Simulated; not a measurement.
# Ba, r2SCAN: a self-consistent calculation at fixed positions

Program: an electronic-structure code (development build), plane waves with its own PAW datasets. The system is an isolated atom, molecule or cluster in a periodic box.

## Input

Lengths are in Å, energies in eV and positions fractional. Keys for the starting density, mixing and convergence are left out.

```yaml
crystal:
  lattice:
    - [7.257853, 0.0, 0.0]
    - [0.0, 7.257853, 0.0]
    - [0.0, 0.0, 7.257853]
  atoms:
    - { symbol: Ba, position: [0.5, 0.5, 0.5], spin: 1.0 }
kpoints:
  mp_grid: { grid: [1, 1, 1], shift: [0.0, 0.0, 0.0] }
magnetization:
  spin_polarized: true
scf:
  occupations: { method: gaussian, width: 0.0391 }
hamiltonian:
  pseudopotentials: { kind: paw }
  xc: r2scan
basis:
  ecutwfc: 500
total_charge: 1
```

## Result

- Free energy: -5961.9197 eV per cell, -5961.9197 eV per atom (its zero depends on the PAW datasets)
- Energy extrapolated to zero smearing: -5961.9197 eV per cell
- Valence electrons: 9
- k-points at the start of the run: 1
- Spin: collinear
- Total spin moment of the cell: about 1.0 μB

Electrons near each atom are the smooth valence density's integral over a sphere (radii in Å: Ba 1.40). The spheres may overlap, only waves up to 11 Å⁻¹ are summed, and the values aren't ionic charges. The spin moments are the program's own, from other spheres that don't overlap.

| Atom | Electrons | Spin moment, μB |
|---|---|---|
| Ba 1 | 7.15 | 0.78 |

Long-wave Fourier components of the smooth valence density, as its integral over the cell times exp(-iG·r), in electrons:

| h k l | d, Å | Re | Im |
|---|---|---|---|
| 0 0 1 | 7.258 | -7.34 | 0.00 |
| 0 1 0 | 7.258 | -7.34 | 0.00 |
| 1 0 0 | 7.258 | -7.34 | 0.00 |
| 0 1 1 | 5.132 | 6.18 | 0.00 |
| 0 1 -1 | 5.132 | 6.18 | 0.00 |
| 1 0 1 | 5.132 | 6.18 | 0.00 |
| 1 0 -1 | 5.132 | 6.18 | 0.00 |
| 1 1 0 | 5.132 | 6.18 | 0.00 |
| 1 -1 0 | 5.132 | 6.18 | 0.00 |
| 1 1 1 | 4.190 | -5.28 | 0.00 |
| 1 1 -1 | 4.190 | -5.28 | 0.00 |
| 1 -1 1 | 4.190 | -5.28 | 0.00 |
| 1 -1 -1 | 4.190 | -5.28 | 0.00 |
| 0 0 2 | 3.629 | 4.59 | 0.00 |

This state isn't known to be the ground state.
